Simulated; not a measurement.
# SmAl2Si2, PBE: a self-consistent calculation at fixed positions

Program: an electronic-structure code (development build), plane waves with its own PAW datasets. The cell is strained, with displaced atoms. It was generated, and needn't be a real material.

## Input

Lengths are in Å, energies in eV and positions fractional. Keys for the starting density, mixing and convergence are left out.

```yaml
crystal:
  lattice:
    - [4.186283, -0.037672, 0.00806]
    - [-2.125767, 3.662729, 0.043956]
    - [0.012896, 0.088653, 6.585881]
  atoms:
    - { symbol: Sm, position: [0.04015, 0.002573, 0.02306] }
    - { symbol: Al, position: [0.365363, 0.699704, 0.630767] }
    - { symbol: Al, position: [0.674431, 0.410648, 0.317558] }
    - { symbol: Si, position: [0.3098, 0.617382, 0.317533] }
    - { symbol: Si, position: [0.663386, 0.318654, 0.754265] }
kpoints:
  mp_grid: { grid: [5, 5, 3], shift: [0.0, 0.5, 0.0] }
magnetization:
  spin_polarized: false
scf:
  occupations: { method: fermi_dirac }
  lower_state_search: "off"
hamiltonian:
  pseudopotentials: { kind: paw }
  xc: pbe
basis:
  ecutwfc: 420
```

## Result

- Free energy: -10586.3864 eV per cell, -2117.2773 eV per atom (its zero depends on the PAW datasets)
- Energy extrapolated to zero smearing: -10585.9909 eV per cell
- Valence electrons: 30
- k-points at the start of the run: 38
- Spin: not polarised

Electrons near each atom are the smooth valence density's integral over a sphere (radii in Å: Sm 1.40, Al 1.40, Si 1.40). The spheres may overlap, only waves up to 11 Å⁻¹ are summed, and the values aren't ionic charges.

| Atom | Electrons |
|---|---|
| Sm 1 | 13.77 |
| Al 2 | 2.41 |
| Al 3 | 2.43 |
| Si 4 | 3.88 |
| Si 5 | 3.40 |

Long-wave Fourier components of the smooth valence density, as the integral over the cell of the density times exp(-iG·r), in electrons:

| h k l | d, Å | Re | Im |
|---|---|---|---|
| 0 0 1 | 6.584 | 10.0 | -2.11 |
| 1 -1 0 | 3.658 | 7.83 | -2.31 |
| 0 1 0 | 3.643 | 7.06 | -0.16 |
| 1 0 0 | 3.601 | 7.22 | -2.61 |
| 0 0 2 | 3.292 | 6.14 | -1.72 |
| 0 1 1 | 3.224 | 11.2 | -1.48 |
| 1 -1 -1 | 3.211 | 8.31 | -1.04 |
| 1 -1 1 | 3.184 | 10.1 | -4.71 |
| 1 0 1 | 3.182 | 7.61 | -3.11 |
| 0 1 -1 | 3.152 | 8.44 | -0.26 |
| 1 0 -1 | 3.137 | 10.8 | -0.01 |
| 0 1 2 | 2.475 | 7.09 | -2.22 |
| 1 -1 -2 | 2.459 | 7.49 | 0.68 |
| 1 0 2 | 2.450 | 6.54 | -3.91 |

This state isn't known to be the ground state. Spin polarisation was switched off, and a magnetic state may lie much lower.
